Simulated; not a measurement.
# H8Co2Mg4, r2SCAN: a self-consistent calculation at fixed positions

Program: an electronic-structure code (development build), plane waves with its own PAW datasets. The cell is a known structure type with other elements put in, then strained and with its atoms displaced. It was generated, and needn't be a real material.

## Input

Lengths are in Å, energies in eV and positions fractional. Keys for the starting density, mixing and convergence are left out.

```yaml
crystal:
  lattice:
    - [3.292343, 3.186788, 0.130434]
    - [3.319829, -3.214635, -0.008416]
    - [0.25482, -0.144331, -6.709212]
  atoms:
    - { symbol: H, position: [0.263213, 0.235799, 0.524771] }
    - { symbol: H, position: [0.746897, 0.716997, 0.509046] }
    - { symbol: Co, position: [0.999993, 0.004791, 0.028875] }
    - { symbol: H, position: [0.254401, 0.249193, 0.876594] }
    - { symbol: H, position: [0.769214, 0.710211, 0.11148] }
    - { symbol: H, position: [0.423705, 0.416739, 0.295183] }
    - { symbol: H, position: [0.573337, 0.556064, 0.704228] }
    - { symbol: H, position: [0.229656, 0.753023, 0.998422] }
    - { symbol: H, position: [0.777768, 0.216539, 0.999871] }
    - { symbol: Co, position: [0.511397, 0.50869, 0.511689] }
    - { symbol: Mg, position: [0.577163, 0.03713, 0.758763] }
    - { symbol: Mg, position: [0.989326, 0.413831, 0.259751] }
    - { symbol: Mg, position: [0.438146, 0.976297, 0.245868] }
    - { symbol: Mg, position: [0.062927, 0.575948, 0.765496] }
kpoints:
  mp_grid: { grid: [4, 4, 3], shift: [0.5, 0.0, 0.5] }
magnetization:
  spin_polarized: false
scf:
  occupations: { method: fermi_dirac }
  lower_state_search: "off"
hamiltonian:
  pseudopotentials: { kind: paw }
  xc: r2scan
basis:
  ecutwfc: 500
```

## Result

- Free energy: -18095.8488 eV per cell, -1292.5606 eV per atom (its zero depends on the PAW datasets)
- Energy extrapolated to zero smearing: -18095.8140 eV per cell
- Valence electrons: 82
- k-points at the start of the run: 24
- Spin: not polarised

Electrons near each atom are the smooth valence density's integral over a sphere (radii in Å: H 0.66, Co 1.39, Mg 1.40). The spheres may overlap, only waves up to 11 Å⁻¹ are summed, and the values aren't ionic charges.

| Atom | Electrons |
|---|---|
| H 1 | 0.64 |
| H 2 | 0.73 |
| Co 3 | 17.25 |
| H 4 | 0.67 |
| H 5 | 0.65 |
| H 6 | 0.71 |
| H 7 | 0.83 |
| H 8 | 0.71 |
| H 9 | 0.80 |
| Co 10 | 17.50 |
| Mg 11 | 8.92 |
| Mg 12 | 8.99 |
| Mg 13 | 8.93 |
| Mg 14 | 8.95 |

Long-wave Fourier components of the smooth valence density, as its integral over the cell times exp(-iG·r), in electrons:

| h k l | d, Å | Re | Im |
|---|---|---|---|
| 0 0 1 | 6.708 | 1.68 | -1.54 |
| 0 1 0 | 4.614 | 0.22 | -0.98 |
| 1 0 0 | 4.581 | -0.25 | -0.91 |
| 0 1 1 | 3.883 | 24.7 | -4.51 |
| 1 0 -1 | 3.814 | 31.0 | 2.80 |
| 1 0 1 | 3.752 | 25.5 | -5.13 |
| 0 1 -1 | 3.725 | 32.7 | 3.23 |
| 0 0 2 | 3.354 | -1.91 | -4.27 |
| 1 1 0 | 3.306 | 3.39 | 0.36 |
| 1 -1 0 | 3.198 | 1.33 | 2.52 |
| 1 1 1 | 2.988 | -15.9 | 2.97 |
| 1 1 -1 | 2.943 | 17.5 | 1.79 |
| 1 -1 -1 | 2.937 | -3.41 | 2.47 |
| 1 -1 1 | 2.840 | -2.66 | -1.18 |

This state isn't known to be the ground state.
